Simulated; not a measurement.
# AuSb, a composed functional: a self-consistent calculation at fixed positions

Program: an electronic-structure code (development build), plane waves with its own PAW datasets. The system is an isolated atom, molecule or cluster in a periodic box.

## Input

Lengths are in Å, energies in eV and positions fractional. Keys for the starting density, mixing and convergence are left out.

```yaml
crystal:
  lattice:
    - [10.151698, 0.0, 0.0]
    - [0.0, 13.257523, 0.0]
    - [0.0, 0.0, 13.401709]
  atoms:
    - { symbol: Au, position: [0.869783, 0.280684, 0.552712] }
    - { symbol: Sb, position: [0.907605, 0.135091, 0.693539] }
kpoints:
  mp_grid: { grid: [1, 1, 1], shift: [0.0, 0.0, 0.0] }
magnetization:
  spin_polarized: false
scf:
  occupations: { method: fermi_dirac }
  lower_state_search: "off"
hamiltonian:
  pseudopotentials: { kind: paw }
  xc: { exchange: slater, correlation: pbe }
basis:
  ecutwfc: 420
```

## Result

- Free energy: -19042.7096 eV per cell, -9521.3548 eV per atom (its zero depends on the PAW datasets)
- Energy extrapolated to zero smearing: -19042.5709 eV per cell
- Valence electrons: 34
- k-points at the start of the run: 1
- Spin: not polarised

Electrons near each atom are the smooth valence density's integral over a sphere (radii in Å: Au 1.40, Sb 1.40). The spheres may overlap, only waves up to 11 Å⁻¹ are summed, and the values aren't ionic charges.

| Atom | Electrons |
|---|---|
| Au 1 | 17.65 |
| Sb 2 | 12.84 |

Long-wave Fourier components of the smooth valence density, as its integral over the cell times exp(-iG·r), in electrons:

| h k l | d, Å | Re | Im |
|---|---|---|---|
| 0 0 1 | 13.402 | -22.6 | 19.6 |
| 0 1 0 | 13.258 | 6.02 | -29.1 |
| 1 0 0 | 10.152 | 24.2 | 21.0 |
| 0 1 1 | 9.425 | 15.6 | 27.9 |
| 0 1 -1 | 9.425 | -15.7 | 12.9 |
| 1 0 1 | 8.092 | -26.7 | -0.15 |
| 1 0 -1 | 8.092 | -4.16 | -29.4 |
| 1 1 0 | 8.060 | 23.5 | -17.9 |
| 1 -1 0 | 8.060 | -13.1 | 23.0 |
| 1 1 1 | 6.907 | -6.12 | 29.6 |
| 1 1 -1 | 6.907 | -21.9 | -0.84 |
| 1 -1 1 | 6.907 | -2.15 | -16.4 |
| 1 -1 -1 | 6.907 | 28.3 | -10.2 |
| 0 0 2 | 6.701 | 3.54 | -19.2 |

This state isn't known to be the ground state.
